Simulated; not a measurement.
# AgCrSe2, a composed functional: a self-consistent calculation at fixed positions

Program: an electronic-structure code (development build), plane waves with its own PAW datasets. The cell is a known structure type with other elements put in, then strained and with its atoms displaced. It was generated, and needn't be a real material.

## Input

Lengths are in Å, energies in eV and positions fractional. Keys for the starting density, mixing and convergence are left out.

```yaml
crystal:
  lattice:
    - [1.791992, 3.030839, 0.021309]
    - [-1.771639, 3.019088, -0.005304]
    - [0.045165, -1.998606, 6.891593]
  atoms:
    - { symbol: Ag, position: [0.119363, 0.168861, 0.452474], spin: 0.0 }
    - { symbol: Cr, position: [0.996508, 0.953355, 0.019229], spin: 3.0 }
    - { symbol: Se, position: [0.266768, 0.305857, 0.83779], spin: 0.0 }
    - { symbol: Se, position: [0.683491, 0.790677, 0.202397], spin: 0.0 }
kpoints:
  mp_grid: { grid: [4, 4, 2], shift: [0, 0, 0] }
magnetization:
  spin_polarized: true
scf:
  occupations: { method: methfessel_paxton, width: 0.0704 }
hamiltonian:
  pseudopotentials: { kind: paw }
  xc: { preset: r2scan0, exx: 0.207 }
basis:
  ecutwfc: 500
```

## Result

The hybrid ran on the mesh above. Its free energy and density were then corrected to a 6×6×3 mesh, by adding the change that an r2SCAN run showed between the two meshes.

- Free energy: -21941.0969 eV per cell, -5485.2742 eV per atom (its zero depends on the PAW datasets)
- Valence electrons: 65
- k-points at the start of the run: 20
- Spin: collinear
- Total spin moment of the cell: about 3.0 μB

Electrons near each atom are the smooth valence density's integral over a sphere (radii in Å: Ag 1.40, Cr 1.40, Se 1.40). The spheres may overlap, only waves up to 11 Å⁻¹ are summed, and the values aren't ionic charges. The spin moments are the program's own, from other spheres that don't overlap.

| Atom | Electrons | Spin moment, μB |
|---|---|---|
| Ag 1 | 18.05 | 0.01 |
| Cr 2 | 13.91 | 2.61 |
| Se 3 | 15.42 | -0.05 |
| Se 4 | 15.56 | -0.02 |

Long-wave Fourier components of the smooth valence density, as its integral over the cell times exp(-iG·r), in electrons:

| h k l | d, Å | Re | Im |
|---|---|---|---|
| 0 0 1 | 6.896 | 8.10 | -8.15 |
| 0 0 2 | 3.448 | 6.15 | 9.27 |
| 1 0 0 | 3.053 | 13.2 | -9.41 |
| 0 1 0 | 3.024 | 14.2 | -8.08 |
| 1 1 -1 | 2.991 | 12.4 | 14.8 |
| 0 1 -1 | 2.944 | -13.9 | 19.5 |
| 1 0 -1 | 2.939 | -17.5 | 6.19 |
| 1 1 0 | 2.907 | -14.4 | -6.16 |
| 1 0 1 | 2.664 | 13.7 | 4.64 |
| 0 1 1 | 2.623 | 16.2 | 2.00 |
| 1 1 -2 | 2.605 | 15.6 | -1.29 |
| 0 1 -2 | 2.473 | -7.62 | -5.86 |
| 1 0 -2 | 2.452 | 0.54 | -12.5 |
| 1 1 1 | 2.448 | -4.88 | 15.7 |

This state isn't known to be the ground state.
